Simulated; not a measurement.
# Ru2As4, PBE: a self-consistent calculation at fixed positions

Program: an electronic-structure code (development build), plane waves with its own PAW datasets. The cell is a known structure type with other elements put in, at an estimated volume. It was generated, and needn't be a real material.

## Input

Lengths are in Å, energies in eV and positions fractional. Keys for the starting density, mixing and convergence are left out.

```yaml
crystal:
  lattice:
    - [5.37274, 0.0, 0.0]
    - [0.0, 6.136725, 0.0]
    - [0.0, 0.0, 2.975734]
  atoms:
    - { symbol: Ru, position: [0.0, 0.0, 0.0] }
    - { symbol: Ru, position: [0.5, 0.5, 0.5] }
    - { symbol: As, position: [0.17067, 0.36607, 0.0] }
    - { symbol: As, position: [0.82933, 0.63393, 0.0] }
    - { symbol: As, position: [0.67067, 0.13393, 0.5] }
    - { symbol: As, position: [0.32933, 0.86607, 0.5] }
kpoints:
  mp_grid: { grid: [4, 3, 6], shift: [0.5, 0.5, 0.5] }
magnetization:
  spin_polarized: false
scf:
  occupations: { method: fermi_dirac, width: 0.012 }
  lower_state_search: "off"
hamiltonian:
  pseudopotentials: { kind: paw }
  xc: pbe
basis:
  ecutwfc: 420
```

## Result

- Free energy: -31184.1048 eV per cell, -5197.3508 eV per atom (its zero depends on the PAW datasets)
- Energy extrapolated to zero smearing: -31184.1048 eV per cell
- Valence electrons: 92
- k-points at the start of the run: 12
- Spin: not polarised

Electrons near each atom are the smooth valence density's integral over a sphere (radii in Å: Ru 1.40, As 1.40). The spheres may overlap, only waves up to 11 Å⁻¹ are summed, and the values aren't ionic charges.

| Atom | Electrons |
|---|---|
| Ru 1 | 15.54 |
| Ru 2 | 15.54 |
| As 3 | 14.34 |
| As 4 | 14.34 |
| As 5 | 14.34 |
| As 6 | 14.34 |

Long-wave Fourier components of the smooth valence density, as its integral over the cell times exp(-iG·r), in electrons:

| h k l | d, Å | Re | Im |
|---|---|---|---|
| 1 1 0 | 4.042 | 8.98 | 0.00 |
| 1 -1 0 | 4.042 | 8.98 | 0.00 |
| 0 2 0 | 3.068 | 15.1 | 0.00 |
| 2 0 0 | 2.686 | -2.90 | 0.00 |
| 0 1 1 | 2.678 | -7.40 | 0.00 |
| 0 1 -1 | 2.678 | -7.40 | 0.00 |
| 1 2 0 | 2.664 | 32.0 | 0.00 |
| 1 -2 0 | 2.664 | -32.0 | 0.00 |
| 1 0 1 | 2.603 | 34.2 | 0.00 |
| 1 0 -1 | 2.603 | 34.2 | 0.00 |
| 2 1 0 | 2.461 | -21.7 | 0.00 |
| 2 -1 0 | 2.461 | 21.7 | 0.00 |
| 1 1 1 | 2.396 | -22.2 | 0.00 |
| 1 1 -1 | 2.396 | -22.2 | 0.00 |

This state isn't known to be the ground state.
